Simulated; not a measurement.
# Co2Sb2S2, HSE06: a self-consistent calculation at fixed positions

Program: an electronic-structure code (development build), plane waves with its own PAW datasets. The cell matches entry 9004093 of the Crystallography Open Database, at 0.977 times its volume per atom.

## Input

Lengths are in Å, energies in eV and positions fractional. Keys for the starting density, mixing and convergence are left out.

```yaml
crystal:
  lattice:
    - [4.835382, 0.0, 0.0]
    - [0.0, 5.806825, 0.0]
    - [0.0, 0.0, 3.580148]
  atoms:
    - { symbol: Co, position: [0.2806, 0.0, 0.0], spin: 3.0 }
    - { symbol: Co, position: [0.7194, 0.5, 0.5], spin: 3.0 }
    - { symbol: Sb, position: [0.0412, 0.374, 0.0], spin: 0.0 }
    - { symbol: Sb, position: [0.9588, 0.874, 0.5], spin: 0.0 }
    - { symbol: S, position: [0.454, 0.6337, 0.0], spin: 0.0 }
    - { symbol: S, position: [0.546, 0.1337, 0.5], spin: 0.0 }
kpoints:
  mp_grid: { grid: [2, 2, 3], shift: [0, 0, 0] }
magnetization:
  spin_polarized: true
scf:
  occupations: { method: methfessel_paxton, width: 0.0171 }
hamiltonian:
  pseudopotentials: { kind: paw }
  xc: hse06
basis:
  ecutwfc: 420
```

## Result

The hybrid ran on the mesh above. Its free energy and density were then corrected to a 4×3×5 mesh, by adding the change that a PBE run showed between the two meshes.

- Free energy: -25032.8323 eV per cell, -4172.1387 eV per atom (its zero depends on the PAW datasets)
- Valence electrons: 76
- k-points at the start of the run: 8
- Spin: collinear, with every site's spin moment under 0.01 μB

Electrons near each atom are the smooth valence density's integral over a sphere (radii in Å: Co 1.39, Sb 1.40, S 1.32). The spheres may overlap, only waves up to 11 Å⁻¹ are summed, and the values aren't ionic charges.

| Atom | Electrons |
|---|---|
| Co 1 | 17.21 |
| Co 2 | 17.21 |
| Sb 3 | 13.27 |
| Sb 4 | 13.27 |
| S 5 | 5.49 |
| S 6 | 5.49 |

Long-wave Fourier components of the smooth valence density, as its integral over the cell times exp(-iG·r), in electrons:

| h k l | d, Å | Re | Im |
|---|---|---|---|
| 1 0 0 | 4.835 | 8.90 | 0.00 |
| 1 1 0 | 3.716 | -2.30 | -22.3 |
| 1 -1 0 | 3.716 | 2.30 | -22.3 |
| 0 1 1 | 3.047 | 9.41 | -8.82 |
| 0 1 -1 | 3.047 | 9.41 | -8.82 |
| 0 2 0 | 2.903 | 24.2 | 12.3 |
| 1 0 1 | 2.877 | 0.00 | -30.1 |
| 1 0 -1 | 2.877 | 0.00 | -30.1 |
| 1 1 1 | 2.578 | -12.4 | -13.3 |
| 1 1 -1 | 2.578 | -12.4 | -13.3 |
| 1 -1 1 | 2.578 | -12.4 | 13.3 |
| 1 -1 -1 | 2.578 | -12.4 | 13.3 |
| 1 2 0 | 2.489 | -4.04 | 17.8 |
| 1 -2 0 | 2.489 | -4.04 | -17.8 |

This state isn't known to be the ground state. A hybrid can settle in a wrong state on a partly filled d or f shell, so these values are doubtful.
